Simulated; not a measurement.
# BaIr2Ge2, r2SCAN: a self-consistent calculation at fixed positions

Program: an electronic-structure code (development build), plane waves with its own PAW datasets. The cell is a known structure type with other elements put in, then strained and with its atoms displaced. It was generated, and needn't be a real material.

## Input

Lengths are in Å, energies in eV and positions fractional. Keys for the starting density, mixing and convergence are left out.

```yaml
crystal:
  lattice:
    - [0.009997, 4.342894, -0.009674]
    - [4.381922, 0.009997, 0.020337]
    - [2.172284, 2.187708, -5.155273]
  atoms:
    - { symbol: Ba, position: [0.981745, 0.007484, 0.996287] }
    - { symbol: Ir, position: [0.756801, 0.254236, 0.475968] }
    - { symbol: Ir, position: [0.24653, 0.786731, 0.505188] }
    - { symbol: Ge, position: [0.386973, 0.361226, 0.278057] }
    - { symbol: Ge, position: [0.624953, 0.62883, 0.74563] }
kpoints:
  mp_grid: { grid: [5, 5, 4], shift: [0.5, 0.5, 0.5] }
magnetization:
  spin_polarized: false
scf:
  occupations: { method: cold, width: 0.0125 }
  lower_state_search: "off"
hamiltonian:
  pseudopotentials: { kind: paw }
  xc: r2scan
basis:
  ecutwfc: 500
```

## Result

- Free energy: -38470.1436 eV per cell, -7694.0287 eV per atom (its zero depends on the PAW datasets)
- Energy extrapolated to zero smearing: -38470.1436 eV per cell
- Valence electrons: 72
- k-points at the start of the run: 50
- Spin: not polarised

Electrons near each atom are the smooth valence density's integral over a sphere (radii in Å: Ba 1.40, Ir 1.40, Ge 1.40). The spheres may overlap, only waves up to 11 Å⁻¹ are summed, and the values aren't ionic charges.

| Atom | Electrons |
|---|---|
| Ba 1 | 7.48 |
| Ir 2 | 16.12 |
| Ir 3 | 16.11 |
| Ge 4 | 13.58 |
| Ge 5 | 13.24 |

Long-wave Fourier components of the smooth valence density, as the integral over the cell of the density times exp(-iG·r), in electrons:

| h k l | d, Å | Re | Im |
|---|---|---|---|
| 0 0 1 | 5.160 | -23.8 | -1.33 |
| 0 1 0 | 4.047 | -7.04 | -1.04 |
| 0 1 1 | 4.020 | -14.6 | 0.86 |
| 1 0 1 | 4.009 | -6.56 | 2.30 |
| 1 0 0 | 3.997 | -10.2 | 1.21 |
| 1 1 1 | 3.092 | 2.88 | 0.37 |
| 1 -1 0 | 3.077 | 2.86 | -3.22 |
| 0 1 -1 | 2.718 | 17.2 | 1.40 |
| 1 0 2 | 2.703 | 15.3 | -2.73 |
| 0 1 2 | 2.694 | 22.2 | -1.77 |
| 1 0 -1 | 2.691 | 14.1 | 0.90 |
| 1 1 0 | 2.656 | 19.6 | -2.24 |
| 1 -1 1 | 2.654 | 16.3 | 4.10 |
| 1 1 2 | 2.648 | 16.2 | 0.46 |

This state isn't known to be the ground state.
